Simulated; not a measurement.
# Zr2As6La2, a composed functional: a self-consistent calculation at fixed positions

Program: an electronic-structure code (development build), plane waves with its own PAW datasets. The cell is a known structure type with other elements put in, at an estimated volume. It was generated, and needn't be a real material.

## Input

Lengths are in Å, energies in eV and positions fractional. Keys for the starting density, mixing and convergence are left out.

```yaml
crystal:
  lattice:
    - [3.280327, 1.893895, 5.280655]
    - [-3.280327, 1.893895, 5.280655]
    - [0.0, -3.787802, 5.280655]
  atoms:
    - { symbol: Zr, position: [0.0, 0.0, 0.0] }
    - { symbol: Zr, position: [0.5, 0.5, 0.5] }
    - { symbol: As, position: [0.7435, 0.7565, 0.25] }
    - { symbol: As, position: [0.25, 0.7435, 0.7565] }
    - { symbol: As, position: [0.7565, 0.25, 0.7435] }
    - { symbol: As, position: [0.2565, 0.2435, 0.75] }
    - { symbol: As, position: [0.75, 0.2565, 0.2435] }
    - { symbol: As, position: [0.2435, 0.75, 0.2565] }
    - { symbol: La, position: [0.25, 0.25, 0.25] }
    - { symbol: La, position: [0.75, 0.75, 0.75] }
kpoints:
  mp_grid: { grid: [2, 2, 2], shift: [0, 0, 0] }
magnetization:
  spin_polarized: false
scf:
  occupations: { method: gaussian, width: 0.2797 }
hamiltonian:
  pseudopotentials: { kind: paw }
  xc:
    exchange: hjs_pbesol
    correlation: pbesol
    exx: { coeff: 0.215, omega: 0.239 }
basis:
  ecutwfc: 420
```

## Result

The hybrid ran on the mesh above. Its free energy and density were then corrected to a 4×4×4 mesh, by adding the change that a PBEsol run showed between the two meshes.

- Free energy: -49605.9088 eV per cell, -4960.5909 eV per atom (its zero depends on the PAW datasets)
- Valence electrons: 136
- k-points at the start of the run: 4
- Spin: not polarised

Electrons near each atom are the smooth valence density's integral over a sphere (radii in Å: Zr 1.40, As 1.40, La 1.40). The spheres may overlap, only waves up to 11 Å⁻¹ are summed, and the values aren't ionic charges.

| Atom | Electrons |
|---|---|
| Zr 1 | 11.37 |
| Zr 2 | 11.37 |
| As 3 | 14.54 |
| As 4 | 14.54 |
| As 5 | 14.54 |
| As 6 | 14.54 |
| As 7 | 14.54 |
| As 8 | 14.54 |
| La 9 | 8.11 |
| La 10 | 8.11 |

Long-wave Fourier components of the smooth valence density, as its integral over the cell times exp(-iG·r), in electrons:

| h k l | d, Å | Re | Im |
|---|---|---|---|
| 1 1 0 | 4.617 | 28.9 | 0.00 |
| 1 0 1 | 4.617 | 28.9 | 0.00 |
| 0 1 1 | 4.617 | 28.9 | 0.00 |
| 0 1 -1 | 3.280 | 1.04 | 0.00 |
| 1 0 -1 | 3.280 | 1.04 | 0.00 |
| 1 -1 0 | 3.280 | 1.04 | 0.00 |
| 2 1 1 | 3.249 | 0.93 | 0.00 |
| 1 1 2 | 3.249 | 0.93 | 0.00 |
| 1 2 1 | 3.249 | 0.93 | 0.00 |
| 1 2 0 | 2.787 | -3.14 | 0.00 |
| 2 1 0 | 2.787 | 3.14 | 0.00 |
| 0 2 1 | 2.787 | 3.14 | 0.00 |
| 1 0 2 | 2.787 | 3.14 | 0.00 |
| 2 0 1 | 2.787 | -3.14 | 0.00 |

This state isn't known to be the ground state.
